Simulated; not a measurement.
# PdH3Eu, a composed functional: a self-consistent calculation at fixed positions

Program: an electronic-structure code (development build), plane waves with its own PAW datasets. The cell matches entry 4343724 of the Crystallography Open Database, at 1.010 times its volume per atom.

## Input

Lengths are in Å, energies in eV and positions fractional. Keys for the starting density, mixing and convergence are left out.

```yaml
crystal:
  lattice:
    - [3.812434, 0.0, 0.0]
    - [0.0, 3.812434, 0.0]
    - [0.0, 0.0, 3.812434]
  atoms:
    - { symbol: Pd, position: [0.0, 0.0, 0.0] }
    - { symbol: H, position: [0.5, 0.0, 0.0] }
    - { symbol: H, position: [0.0, 0.5, 0.0] }
    - { symbol: H, position: [0.0, 0.0, 0.5] }
    - { symbol: Eu, position: [0.5, 0.5, 0.5] }
kpoints:
  mp_grid: { grid: [3, 3, 3], shift: [0, 0, 0] }
magnetization:
  spin_polarized: false
scf:
  occupations: { method: fermi_dirac }
hamiltonian:
  pseudopotentials: { kind: paw }
  xc:
    exchange: pbe
    correlation: pbe
    exx: { coeff: 0.181, omega: 0.21 }
basis:
  ecutwfc: 420
```

## Result

The hybrid ran on the mesh above. Its free energy and density were then corrected to a 5×5×5 mesh, by adding the change that a PBE run showed between the two meshes.

- Free energy: -15785.0899 eV per cell, -3157.0180 eV per atom (its zero depends on the PAW datasets)
- Valence electrons: 38
- Spin: not polarised

Electrons near each atom are the smooth valence density's integral over a sphere (radii in Å: Pd 1.40, H 0.66, Eu 1.40). The spheres may overlap, only waves up to 11 Å⁻¹ are summed, and the values aren't ionic charges.

| Atom | Electrons |
|---|---|
| Pd 1 | 17.56 |
| H 2 | 0.63 |
| H 3 | 0.63 |
| H 4 | 0.63 |
| Eu 5 | 14.68 |

Long-wave Fourier components of the smooth valence density, as its integral over the cell times exp(-iG·r), in electrons:

| h k l | d, Å | Re | Im |
|---|---|---|---|
| 0 0 1 | 3.812 | 2.94 | 0.00 |
| 0 1 0 | 3.812 | 2.94 | 0.00 |
| 1 0 0 | 3.812 | 2.94 | 0.00 |
| 0 1 1 | 2.696 | 18.7 | 0.00 |
| 0 1 -1 | 2.696 | 18.7 | 0.00 |
| 1 0 1 | 2.696 | 18.7 | 0.00 |
| 1 0 -1 | 2.696 | 18.7 | 0.00 |
| 1 1 0 | 2.696 | 18.7 | 0.00 |
| 1 -1 0 | 2.696 | 18.7 | 0.00 |
| 1 1 1 | 2.201 | 0.07 | 0.00 |
| 1 1 -1 | 2.201 | 0.07 | 0.00 |
| 1 -1 1 | 2.201 | 0.07 | 0.00 |
| 1 -1 -1 | 2.201 | 0.07 | 0.00 |
| 0 0 2 | 1.906 | 13.4 | 0.00 |

A later search on this cell and these settings reached a lower state, so the state above isn't the ground state.
